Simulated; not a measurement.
# P10Gd2, a composed functional: a self-consistent calculation at fixed positions

Program: an electronic-structure code (development build), plane waves with its own PAW datasets. The cell matches entry 1527792 of the Crystallography Open Database, at 0.994 times its volume per atom.

## Input

Lengths are in Å, energies in eV and positions fractional. Keys for the starting density, mixing and convergence are left out.

```yaml
crystal:
  lattice:
    - [4.918413, 0.0, 0.0]
    - [0.0, 9.427623, 0.0]
    - [-1.167325, 0.0, 5.230884]
  atoms:
    - { symbol: P, position: [0.2805, 0.25, 0.8989] }
    - { symbol: P, position: [0.7195, 0.75, 0.1011] }
    - { symbol: P, position: [0.3824, 0.5912, 0.0435] }
    - { symbol: P, position: [0.6176, 0.0912, 0.9565] }
    - { symbol: P, position: [0.6176, 0.4088, 0.9565] }
    - { symbol: P, position: [0.3824, 0.9088, 0.0435] }
    - { symbol: P, position: [0.2868, 0.5308, 0.4029] }
    - { symbol: P, position: [0.7132, 0.0308, 0.5971] }
    - { symbol: P, position: [0.7132, 0.4692, 0.5971] }
    - { symbol: P, position: [0.2868, 0.9692, 0.4029] }
    - { symbol: Gd, position: [0.0096, 0.25, 0.351] }
    - { symbol: Gd, position: [0.9904, 0.75, 0.649] }
kpoints:
  mp_grid: { grid: [4, 2, 4], shift: [0.0, 0.0, 0.5] }
magnetization:
  spin_polarized: false
scf:
  occupations: { method: fermi_dirac }
  lower_state_search: "off"
hamiltonian:
  pseudopotentials: { kind: paw }
  xc: { exchange: rpw86, correlation: vwn5 }
basis:
  ecutwfc: 420
```

## Result

- Free energy: -26776.7516 eV per cell, -2231.3960 eV per atom (its zero depends on the PAW datasets)
- Energy extrapolated to zero smearing: -26776.4878 eV per cell
- Valence electrons: 86
- k-points at the start of the run: 16
- Spin: not polarised

Electrons near each atom are the smooth valence density's integral over a sphere (radii in Å: P 1.39, Gd 1.40). The spheres may overlap, only waves up to 11 Å⁻¹ are summed, and the values aren't ionic charges.

| Atom | Electrons |
|---|---|
| P 1 | 4.79 |
| P 2 | 4.79 |
| P 3 | 5.01 |
| P 4 | 5.01 |
| P 5 | 5.01 |
| P 6 | 5.01 |
| P 7 | 4.81 |
| P 8 | 4.81 |
| P 9 | 4.81 |
| P 10 | 4.81 |
| Gd 11 | 15.83 |
| Gd 12 | 15.83 |

Long-wave Fourier components of the smooth valence density, as its integral over the cell times exp(-iG·r), in electrons:

| h k l | d, Å | Re | Im |
|---|---|---|---|
| 0 0 1 | 5.231 | -9.58 | 0.00 |
| 1 0 0 | 4.800 | 14.0 | 0.00 |
| 0 2 0 | 4.714 | -16.9 | 0.00 |
| 0 1 1 | 4.574 | -15.1 | 0.00 |
| 0 1 -1 | 4.574 | 15.1 | 0.00 |
| 1 1 0 | 4.278 | -0.88 | 0.00 |
| 1 -1 0 | 4.278 | 0.88 | 0.00 |
| 1 0 -1 | 3.997 | -15.6 | 0.00 |
| 1 1 -1 | 3.680 | 20.4 | 0.00 |
| 1 -1 -1 | 3.680 | -20.4 | 0.00 |
| 0 2 1 | 3.502 | 6.46 | 0.00 |
| 0 2 -1 | 3.502 | 6.46 | 0.00 |
| 1 2 0 | 3.363 | -26.8 | 0.00 |
| 1 -2 0 | 3.363 | -26.8 | 0.00 |

This state isn't known to be the ground state.
